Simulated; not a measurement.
# Co2O4, PBE: a self-consistent calculation at fixed positions

Program: an electronic-structure code (development build), plane waves with its own PAW datasets. The cell is a known structure type with other elements put in, at an estimated volume. It was generated, and needn't be a real material.

## Input

Lengths are in Å, energies in eV and positions fractional. Keys for the starting density, mixing and convergence are left out.

```yaml
crystal:
  lattice:
    - [4.42764053, 0.0, 0.0]
    - [0.0, 4.42764053, 0.0]
    - [0.0, 0.0, 2.91051693]
  atoms:
    - { symbol: Co, position: [0.0, 0.0, 0.0], spin: 5.0 }
    - { symbol: Co, position: [0.5, 0.5, 0.5], spin: 5.0 }
    - { symbol: O, position: [0.304, 0.304, 0.0] }
    - { symbol: O, position: [0.696, 0.696, 0.0] }
    - { symbol: O, position: [0.804, 0.196, 0.5] }
    - { symbol: O, position: [0.196, 0.804, 0.5] }
kpoints:
  mp_grid: { grid: [4, 4, 6], shift: [0.0, 0.0, 0.0] }
magnetization:
  spin_polarized: true
scf:
  occupations: { method: gaussian, width: 0.0636 }
hamiltonian:
  pseudopotentials: { kind: paw }
  xc: pbe
basis:
  ecutwfc: 420
```

## Result

- Free energy: -12517.4895 eV per cell, -2086.2482 eV per atom (its zero depends on the PAW datasets)
- Energy extrapolated to zero smearing: -12517.4855 eV per cell
- Valence electrons: 58
- k-points at the start of the run: 24
- Spin: collinear
- Total spin moment of the cell: about 2.3 μB

Electrons near each atom are the smooth valence density's integral over a sphere (radii in Å: Co 1.39, O 0.95). The spheres may overlap, only waves up to 11 Å⁻¹ are summed, and the values aren't ionic charges. The spin moments are the program's own, from other spheres that don't overlap.

| Atom | Electrons | Spin moment, μB |
|---|---|---|
| Co 1 | 17.75 | 0.68 |
| Co 2 | 17.75 | 0.68 |
| O 3 | 5.60 | 0.19 |
| O 4 | 5.60 | 0.19 |
| O 5 | 5.60 | 0.19 |
| O 6 | 5.60 | 0.19 |

Long-wave Fourier components of the smooth valence density, as the integral over the cell of the density times exp(-iG·r), in electrons:

| h k l | d, Å | Re | Im |
|---|---|---|---|
| 1 1 0 | 3.131 | 27.1 | 0.00 |
| 1 -1 0 | 3.131 | 27.1 | 0.00 |
| 0 1 1 | 2.432 | 17.0 | 0.00 |
| 0 1 -1 | 2.432 | 17.0 | 0.00 |
| 1 0 1 | 2.432 | 17.0 | 0.00 |
| 1 0 -1 | 2.432 | 17.0 | 0.00 |
| 0 2 0 | 2.214 | 10.2 | 0.00 |
| 2 0 0 | 2.214 | 10.2 | 0.00 |
| 1 1 1 | 2.132 | -11.5 | 0.00 |
| 1 1 -1 | 2.132 | -11.5 | 0.00 |
| 1 -1 1 | 2.132 | 11.5 | 0.00 |
| 1 -1 -1 | 2.132 | 11.5 | 0.00 |
| 1 2 0 | 1.980 | 6.99 | 0.00 |
| 1 -2 0 | 1.980 | -6.99 | 0.00 |

This state isn't known to be the ground state.
